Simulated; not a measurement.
# Ta2O9SrBa3, PBE: a self-consistent calculation at fixed positions

Program: an electronic-structure code (development build), plane waves with its own PAW datasets. The cell is disordered. It was generated, and needn't be a real material.

## Input

Lengths are in Å, energies in eV and positions fractional. Keys for the starting density, mixing and convergence are left out.

```yaml
crystal:
  lattice:
    - [7.015605, -0.838416, -1.036891]
    - [1.726402, 6.362526, -0.076822]
    - [0.293705, 0.172148, 5.57527]
  atoms:
    - { symbol: Ta, position: [0.436402, 0.495446, 0.611509] }
    - { symbol: Ta, position: [0.982419, 0.313695, 0.386517] }
    - { symbol: O, position: [0.321947, 0.948824, 0.420408] }
    - { symbol: O, position: [0.9512, 0.666998, 0.458461] }
    - { symbol: O, position: [0.350544, 0.938826, 0.729471] }
    - { symbol: O, position: [0.285317, 0.185771, 0.592145] }
    - { symbol: O, position: [0.8656, 0.847092, 0.229174] }
    - { symbol: O, position: [0.674868, 0.255436, 0.822961] }
    - { symbol: Sr, position: [0.40922, 0.704087, 0.100473] }
    - { symbol: Ba, position: [0.840362, 0.585532, 0.883702] }
    - { symbol: O, position: [0.157191, 0.400742, 0.738288] }
    - { symbol: O, position: [0.117357, 0.595043, 0.248955] }
    - { symbol: O, position: [0.030689, 0.939586, 0.44393] }
    - { symbol: Ba, position: [0.022821, 0.055461, 0.900953] }
    - { symbol: Ba, position: [0.579153, 0.145721, 0.245449] }
kpoints:
  mp_grid: { grid: [3, 3, 3], shift: [0.5, 0.5, 0.0] }
magnetization:
  spin_polarized: false
scf:
  occupations: { method: fermi_dirac }
  lower_state_search: "off"
hamiltonian:
  pseudopotentials: { kind: paw }
  xc: pbe
basis:
  ecutwfc: 420
```

## Result

- Free energy: -46343.3510 eV per cell, -3089.5567 eV per atom (its zero depends on the PAW datasets)
- Energy extrapolated to zero smearing: -46343.0936 eV per cell
- Valence electrons: 120
- k-points at the start of the run: 14
- Spin: not polarised

Electrons near each atom are the smooth valence density's integral over a sphere (radii in Å: Ta 1.40, O 0.95, Sr 1.40, Ba 1.40). The spheres may overlap, only waves up to 11 Å⁻¹ are summed, and the values aren't ionic charges.

| Atom | Electrons |
|---|---|
| Ta 1 | 10.82 |
| Ta 2 | 10.90 |
| O 3 | 5.45 |
| O 4 | 5.44 |
| O 5 | 5.47 |
| O 6 | 5.45 |
| O 7 | 5.50 |
| O 8 | 5.53 |
| Sr 9 | 8.21 |
| Ba 10 | 7.51 |
| O 11 | 5.52 |
| O 12 | 5.48 |
| O 13 | 5.42 |
| Ba 14 | 7.49 |
| Ba 15 | 7.46 |

Long-wave Fourier components of the smooth valence density, as its integral over the cell times exp(-iG·r), in electrons:

| h k l | d, Å | Re | Im |
|---|---|---|---|
| 1 0 0 | 7.028 | 11.4 | -12.1 |
| 0 1 0 | 6.516 | -3.28 | -2.91 |
| 0 0 1 | 5.553 | -16.2 | -0.83 |
| 1 1 0 | 5.180 | 2.09 | -1.94 |
| 1 0 -1 | 4.593 | -11.1 | 23.1 |
| 1 -1 0 | 4.457 | -2.80 | -4.02 |
| 0 1 1 | 4.327 | 12.0 | 0.03 |
| 1 0 1 | 4.155 | 0.76 | 3.05 |
| 0 1 -1 | 4.132 | -10.8 | 12.4 |
| 1 1 -1 | 3.863 | -2.41 | -1.70 |
| 1 1 1 | 3.717 | 13.8 | 1.47 |
| 1 -1 -1 | 3.654 | -8.84 | -4.07 |
| 2 0 0 | 3.514 | 14.7 | 14.0 |
| 1 -1 1 | 3.322 | -0.69 | 14.2 |

This state isn't known to be the ground state.
